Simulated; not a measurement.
# Zn2P2Li, r2SCAN: a self-consistent calculation at fixed positions

Program: an electronic-structure code (development build), plane waves with its own PAW datasets. The cell is a known structure type with other elements put in, at an estimated volume. It was generated, and needn't be a real material.

## Input

Lengths are in Å, energies in eV and positions fractional. Keys for the starting density, mixing and convergence are left out.

```yaml
crystal:
  lattice:
    - [1.929758, 3.342437, 0.0]
    - [-1.929758, 3.342437, 0.0]
    - [0.0, 0.0, 6.450702]
  atoms:
    - { symbol: Zn, position: [0.3333, 0.3334, 0.634] }
    - { symbol: Zn, position: [0.6667, 0.6666, 0.366] }
    - { symbol: P, position: [0.3333, 0.3334, 0.2589] }
    - { symbol: P, position: [0.6667, 0.6666, 0.7411] }
    - { symbol: Li, position: [0.0, 0.0, 0.0] }
kpoints:
  mp_grid: { grid: [5, 5, 3], shift: [0.0, 0.0, 0.5] }
magnetization:
  spin_polarized: false
scf:
  occupations: { method: fermi_dirac, width: 0.0816 }
  lower_state_search: "off"
hamiltonian:
  pseudopotentials: { kind: paw }
  xc: r2scan
basis:
  ecutwfc: 500
```

## Result

- Free energy: -8376.5785 eV per cell, -1675.3157 eV per atom (its zero depends on the PAW datasets)
- Energy extrapolated to zero smearing: -8376.5657 eV per cell
- Valence electrons: 37
- k-points at the start of the run: 24
- Spin: not polarised

Electrons near each atom are the smooth valence density's integral over a sphere (radii in Å: Zn 1.40, P 1.39, Li 1.40). The spheres may overlap, only waves up to 11 Å⁻¹ are summed, and the values aren't ionic charges.

| Atom | Electrons |
|---|---|
| Zn 1 | 11.64 |
| Zn 2 | 11.64 |
| P 3 | 4.65 |
| P 4 | 4.65 |
| Li 5 | 2.53 |

Long-wave Fourier components of the smooth valence density, as its integral over the cell times exp(-iG·r), in electrons:

| h k l | d, Å | Re | Im |
|---|---|---|---|
| 0 0 1 | 6.451 | -12.4 | 0.00 |
| 0 1 0 | 3.342 | -9.25 | 0.00 |
| 1 0 0 | 3.342 | -9.24 | 0.00 |
| 1 1 0 | 3.342 | -9.24 | 0.00 |
| 0 0 2 | 3.225 | -4.24 | 0.00 |
| 0 1 1 | 2.968 | 15.3 | 0.00 |
| 0 1 -1 | 2.968 | -0.31 | 0.00 |
| 1 0 1 | 2.968 | 15.3 | 0.00 |
| 1 0 -1 | 2.968 | -0.32 | 0.00 |
| 1 1 1 | 2.968 | -0.32 | 0.00 |
| 1 1 -1 | 2.968 | 15.3 | 0.00 |
| 0 1 2 | 2.321 | -8.96 | 0.00 |
| 0 1 -2 | 2.321 | 15.3 | 0.00 |
| 1 0 2 | 2.321 | -8.97 | 0.00 |

This state isn't known to be the ground state.
